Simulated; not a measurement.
# Cu4Tm3Ge4, PBE: a self-consistent calculation at fixed positions

Program: an electronic-structure code (development build), plane waves with its own PAW datasets. The cell is strained, with displaced atoms. It was generated, and needn't be a real material.

## Input

Lengths are in Å, energies in eV and positions fractional. Keys for the starting density, mixing and convergence are left out.

```yaml
crystal:
  lattice:
    - [0.007701, 0.035265, 4.216056]
    - [0.003118, -6.698018, -0.056259]
    - [6.96939, 3.32813, -2.067108]
  atoms:
    - { symbol: Cu, position: [0.337591, 0.130653, 0.662576] }
    - { symbol: Cu, position: [0.655131, 0.853022, 0.317701] }
    - { symbol: Cu, position: [0.283475, 0.528328, 0.684285] }
    - { symbol: Cu, position: [0.67324, 0.465343, 0.351012] }
    - { symbol: Tm, position: [0.116171, 0.12916, 0.227784] }
    - { symbol: Tm, position: [0.86471, 0.859165, 0.752129] }
    - { symbol: Ge, position: [0.512577, 0.78892, 0.982541] }
    - { symbol: Ge, position: [0.496839, 0.180028, 0.999717] }
    - { symbol: Ge, position: [0.194635, 0.711533, 0.434839] }
    - { symbol: Ge, position: [0.769513, 0.273169, 0.565507] }
    - { symbol: Tm, position: [0.026554, 0.502359, 0.986062] }
kpoints:
  mp_grid: { grid: [5, 3, 3], shift: [0.5, 0.5, 0.0] }
magnetization:
  spin_polarized: false
scf:
  occupations: { method: fermi_dirac }
  lower_state_search: "off"
hamiltonian:
  pseudopotentials: { kind: paw }
  xc: pbe
basis:
  ecutwfc: 420
```

## Result

- Free energy: -82419.7264 eV per cell, -7492.7024 eV per atom (its zero depends on the PAW datasets)
- Energy extrapolated to zero smearing: -82419.1215 eV per cell
- Valence electrons: 201
- k-points at the start of the run: 23
- Spin: not polarised

Electrons near each atom are the smooth valence density's integral over a sphere (radii in Å: Cu 1.40, Tm 1.40, Ge 1.40). The spheres may overlap, only waves up to 11 Å⁻¹ are summed, and the values aren't ionic charges.

| Atom | Electrons |
|---|---|
| Cu 1 | 18.60 |
| Cu 2 | 18.54 |
| Cu 3 | 18.74 |
| Cu 4 | 18.65 |
| Tm 5 | 20.93 |
| Tm 6 | 20.95 |
| Ge 7 | 13.35 |
| Ge 8 | 13.19 |
| Ge 9 | 13.04 |
| Ge 10 | 13.09 |
| Tm 11 | 20.86 |

Long-wave Fourier components of the smooth valence density, as the integral over the cell of the density times exp(-iG·r), in electrons:

| h k l | d, Å | Re | Im |
|---|---|---|---|
| 0 0 1 | 6.975 | -8.35 | 4.47 |
| 0 1 0 | 6.040 | -1.73 | 2.38 |
| 0 1 -1 | 6.035 | 5.27 | 4.78 |
| 1 0 0 | 4.040 | -2.23 | -2.13 |
| 1 0 -1 | 4.031 | -9.18 | -6.86 |
| 0 1 1 | 3.821 | -1.74 | -1.81 |
| 0 1 -2 | 3.818 | 4.43 | 7.43 |
| 1 -1 0 | 3.595 | 3.88 | 3.11 |
| 1 1 -1 | 3.541 | 12.9 | 6.31 |
| 0 0 2 | 3.487 | -14.0 | 2.30 |
| 0 2 -1 | 3.349 | 6.61 | -6.40 |
| 1 -1 1 | 3.199 | -7.39 | 3.66 |
| 1 -1 -1 | 3.192 | -7.67 | 13.9 |
| 1 1 0 | 3.162 | -22.1 | 5.33 |

This state isn't known to be the ground state. Spin polarisation was switched off, and a magnetic state may lie much lower.
